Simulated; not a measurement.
# NiV3N, LDA with spin-orbit coupling: a self-consistent calculation at fixed positions

Program: an electronic-structure code (development build), plane waves with its own PAW datasets. The cell is a known structure type with other elements put in, at an estimated volume. It was generated, and needn't be a real material.

## Input

Lengths are in Å, energies in eV and positions fractional. Keys for the starting density, mixing and convergence are left out.

```yaml
crystal:
  lattice:
    - [3.84551259, 0.0, 0.0]
    - [0.0, 3.84551259, 0.0]
    - [0.0, 0.0, 3.84551259]
  atoms:
    - { symbol: Ni, position: [0.0, 0.0, 0.0], spin: 2, spin_axis: [0.0, 0.0, 1.0] }
    - { symbol: V, position: [0.0, 0.5, 0.5], spin: 2, spin_axis: [0.0, 0.0, 1.0] }
    - { symbol: V, position: [0.5, 0.0, 0.5], spin: 2, spin_axis: [0.0, 0.0, 1.0] }
    - { symbol: V, position: [0.5, 0.5, 0.0], spin: 2, spin_axis: [0.0, 0.0, 1.0] }
    - { symbol: "N", position: [0.5, 0.5, 0.5] }
kpoints:
  mp_grid: { grid: [5, 5, 5], shift: [0.0, 0.0, 0.0] }
magnetization:
  noncollinear: true
  spin_orbit: true
scf:
  occupations: { method: fermi_dirac }
hamiltonian:
  pseudopotentials: { kind: paw_fr }
  xc: lda
basis:
  ecutwfc: 420
```

## Result

- Free energy: -14732.3568 eV per cell, -2946.4714 eV per atom (its zero depends on the PAW datasets)
- Energy extrapolated to zero smearing: -14732.2753 eV per cell
- Valence electrons: 62
- k-points at the start of the run: 18
- Spin: spinor wavefunctions, with every site's spin moment under 0.01 μB

Electrons near each atom are the smooth valence density's integral over a sphere (radii in Å: Ni 1.38, V 1.40, N 1.02). The spheres may overlap, only waves up to 11 Å⁻¹ are summed, and the values aren't ionic charges.

| Atom | Electrons |
|---|---|
| Ni 1 | 17.78 |
| V 2 | 12.91 |
| V 3 | 12.91 |
| V 4 | 12.91 |
| N 5 | 5.39 |

Long-wave Fourier components of the smooth valence density, as its integral over the cell times exp(-iG·r), in electrons:

| h k l | d, Å | Re | Im |
|---|---|---|---|
| 0 0 1 | 3.845 | 1.46 | 0.00 |
| 0 1 0 | 3.845 | 1.46 | 0.00 |
| 1 0 0 | 3.845 | 1.46 | 0.00 |
| 0 1 1 | 2.719 | 8.27 | 0.00 |
| 0 1 -1 | 2.719 | 8.27 | 0.00 |
| 1 0 1 | 2.719 | 8.27 | 0.00 |
| 1 0 -1 | 2.719 | 8.27 | 0.00 |
| 1 1 0 | 2.719 | 8.27 | 0.00 |
| 1 -1 0 | 2.719 | 8.27 | 0.00 |
| 1 1 1 | 2.220 | 27.9 | 0.00 |
| 1 1 -1 | 2.220 | 27.9 | 0.00 |
| 1 -1 1 | 2.220 | 27.9 | 0.00 |
| 1 -1 -1 | 2.220 | 27.9 | 0.00 |
| 0 0 2 | 1.923 | 28.3 | 0.00 |

This state isn't known to be the ground state.
